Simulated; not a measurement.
# Te2Ce4O4, PBE: a self-consistent calculation at fixed positions

Program: an electronic-structure code (development build), plane waves with its own PAW datasets. The cell is disordered. It was generated, and needn't be a real material.

## Input

Lengths are in Å, energies in eV and positions fractional. Keys for the starting density, mixing and convergence are left out.

```yaml
crystal:
  lattice:
    - [5.857855, 0.619884, 0.072527]
    - [0.126873, 6.669592, -0.265013]
    - [0.744614, 0.277595, 6.191783]
  atoms:
    - { symbol: Te, position: [0.475735, 0.254799, 0.026585] }
    - { symbol: Te, position: [0.92935, 0.225682, 0.831979] }
    - { symbol: Ce, position: [0.79923, 0.753619, 0.52732] }
    - { symbol: Ce, position: [0.247378, 0.851079, 0.992493] }
    - { symbol: Ce, position: [0.33269, 0.453174, 0.593369] }
    - { symbol: Ce, position: [0.908903, 0.242103, 0.334178] }
    - { symbol: O, position: [0.812992, 0.537706, 0.046126] }
    - { symbol: O, position: [0.572999, 0.973168, 0.228899] }
    - { symbol: O, position: [0.510728, 0.558653, 0.187849] }
    - { symbol: O, position: [0.715167, 0.807332, 0.992767] }
kpoints:
  mp_grid: { grid: [3, 3, 3], shift: [0.0, 0.5, 0.5] }
magnetization:
  spin_polarized: false
scf:
  occupations: { method: fermi_dirac }
  lower_state_search: "off"
hamiltonian:
  pseudopotentials: { kind: paw }
  xc: pbe
basis:
  ecutwfc: 420
```

## Result

- Free energy: -42524.8845 eV per cell, -4252.4885 eV per atom (its zero depends on the PAW datasets)
- Energy extrapolated to zero smearing: -42524.3476 eV per cell
- Valence electrons: 104
- k-points at the start of the run: 14
- Spin: not polarised

Electrons near each atom are the smooth valence density's integral over a sphere (radii in Å: Te 1.40, Ce 1.40, O 0.95). The spheres may overlap, only waves up to 11 Å⁻¹ are summed, and the values aren't ionic charges.

| Atom | Electrons |
|---|---|
| Te 1 | 14.11 |
| Te 2 | 14.20 |
| Ce 3 | 9.24 |
| Ce 4 | 9.24 |
| Ce 5 | 9.36 |
| Ce 6 | 9.36 |
| O 7 | 5.38 |
| O 8 | 5.43 |
| O 9 | 5.45 |
| O 10 | 5.36 |

Long-wave Fourier components of the smooth valence density, as the integral over the cell of the density times exp(-iG·r), in electrons:

| h k l | d, Å | Re | Im |
|---|---|---|---|
| 0 1 0 | 6.625 | -4.27 | -13.5 |
| 0 0 1 | 6.185 | 22.0 | -3.21 |
| 1 0 0 | 5.792 | -4.80 | 13.7 |
| 1 1 0 | 4.655 | 2.03 | -3.09 |
| 1 0 1 | 4.546 | -5.43 | 13.3 |
| 0 1 -1 | 4.543 | 1.99 | -5.45 |
| 0 1 1 | 4.499 | 10.9 | -8.35 |
| 1 -1 0 | 4.115 | 5.68 | 6.73 |
| 1 0 -1 | 3.968 | -14.3 | -12.5 |
| 1 1 1 | 3.917 | 3.29 | -2.05 |
| 1 -1 1 | 3.600 | -12.6 | -11.5 |
| 1 1 -1 | 3.549 | 2.20 | -8.73 |
| 0 2 0 | 3.312 | -18.8 | 4.66 |
| 1 -1 -1 | 3.275 | -0.88 | -15.2 |

This state isn't known to be the ground state. Spin polarisation was switched off, and a magnetic state may lie much lower.
